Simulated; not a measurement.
# Ni4Cu2F10, a composed functional: a self-consistent calculation at fixed positions

Program: an electronic-structure code (development build), plane waves with its own PAW datasets. The cell is a known structure type with other elements put in, at an estimated volume. It was generated, and needn't be a real material.

## Input

Lengths are in Å, energies in eV and positions fractional. Keys for the starting density, mixing and convergence are left out.

```yaml
crystal:
  lattice:
    - [0.0, 4.671092, 0.0]
    - [5.94061, -2.335546, 0.0]
    - [2.865692, 0.0, -7.109635]
  atoms:
    - { symbol: Ni, position: [0.2044, 0.2798, 0.17017] }
    - { symbol: Ni, position: [0.9246, 0.7202, 0.32983] }
    - { symbol: Ni, position: [0.7956, 0.7202, 0.82983] }
    - { symbol: Ni, position: [0.0754, 0.2798, 0.67017] }
    - { symbol: Cu, position: [0.5, 0.0, 0.5] }
    - { symbol: Cu, position: [0.5, 0.0, 0.0] }
    - { symbol: F, position: [0.882, 0.0, 0.25] }
    - { symbol: F, position: [0.118, 0.0, 0.75] }
    - { symbol: F, position: [0.4009, 0.2512, 0.3407] }
    - { symbol: F, position: [0.1497, 0.7488, 0.1593] }
    - { symbol: F, position: [0.5991, 0.7488, 0.6593] }
    - { symbol: F, position: [0.8503, 0.2512, 0.8407] }
    - { symbol: F, position: [0.3987, 0.2524, 0.0126] }
    - { symbol: F, position: [0.1463, 0.7476, 0.4874] }
    - { symbol: F, position: [0.6013, 0.7476, 0.9874] }
    - { symbol: F, position: [0.8537, 0.2524, 0.5126] }
kpoints:
  mp_grid: { grid: [4, 3, 3], shift: [0.0, 0.0, 0.0] }
magnetization:
  spin_polarized: false
scf:
  occupations: { method: gaussian, width: 0.2629 }
  lower_state_search: "off"
hamiltonian:
  pseudopotentials: { kind: paw }
  xc: { exchange: { rpw86: 0.27, pbe: 0.73 }, correlation: pbe }
basis:
  ecutwfc: 420
```

## Result

- Free energy: -44736.2287 eV per cell, -2796.0143 eV per atom (its zero depends on the PAW datasets)
- Energy extrapolated to zero smearing: -44735.7877 eV per cell
- Valence electrons: 180
- k-points at the start of the run: 19
- Spin: not polarised

Electrons near each atom are the smooth valence density's integral over a sphere (radii in Å: Ni 1.38, Cu 1.40, F 0.96). The spheres may overlap, only waves up to 11 Å⁻¹ are summed, and the values aren't ionic charges.

| Atom | Electrons |
|---|---|
| Ni 1 | 19.96 |
| Ni 2 | 19.96 |
| Ni 3 | 19.96 |
| Ni 4 | 19.96 |
| Cu 5 | 19.42 |
| Cu 6 | 19.42 |
| F 7 | 6.83 |
| F 8 | 6.83 |
| F 9 | 6.92 |
| F 10 | 6.92 |
| F 11 | 6.92 |
| F 12 | 6.92 |
| F 13 | 6.90 |
| F 14 | 6.90 |
| F 15 | 6.90 |
| F 16 | 6.90 |

Long-wave Fourier components of the smooth valence density, as its integral over the cell times exp(-iG·r), in electrons:

| h k l | d, Å | Re | Im |
|---|---|---|---|
| 0 1 0 | 5.510 | 34.8 | 0.00 |
| 1 0 0 | 4.301 | 7.14 | 0.00 |
| 1 -1 0 | 4.301 | 7.14 | 0.00 |
| 1 0 1 | 3.943 | -37.2 | 0.00 |
| 1 -1 -1 | 3.943 | 37.2 | 0.00 |
| 0 1 2 | 3.679 | -5.66 | 0.00 |
| 0 0 2 | 3.555 | 1.46 | 0.00 |
| 1 0 -1 | 3.463 | 3.76 | 0.00 |
| 1 -1 1 | 3.463 | -3.76 | 0.00 |
| 1 1 1 | 3.000 | 26.2 | 0.00 |
| 1 -2 -1 | 3.000 | -26.2 | 0.00 |
| 1 0 2 | 2.960 | -88.8 | 0.00 |
| 1 -1 -2 | 2.960 | -88.8 | 0.00 |
| 1 1 0 | 2.887 | -58.7 | 0.00 |

This state isn't known to be the ground state.
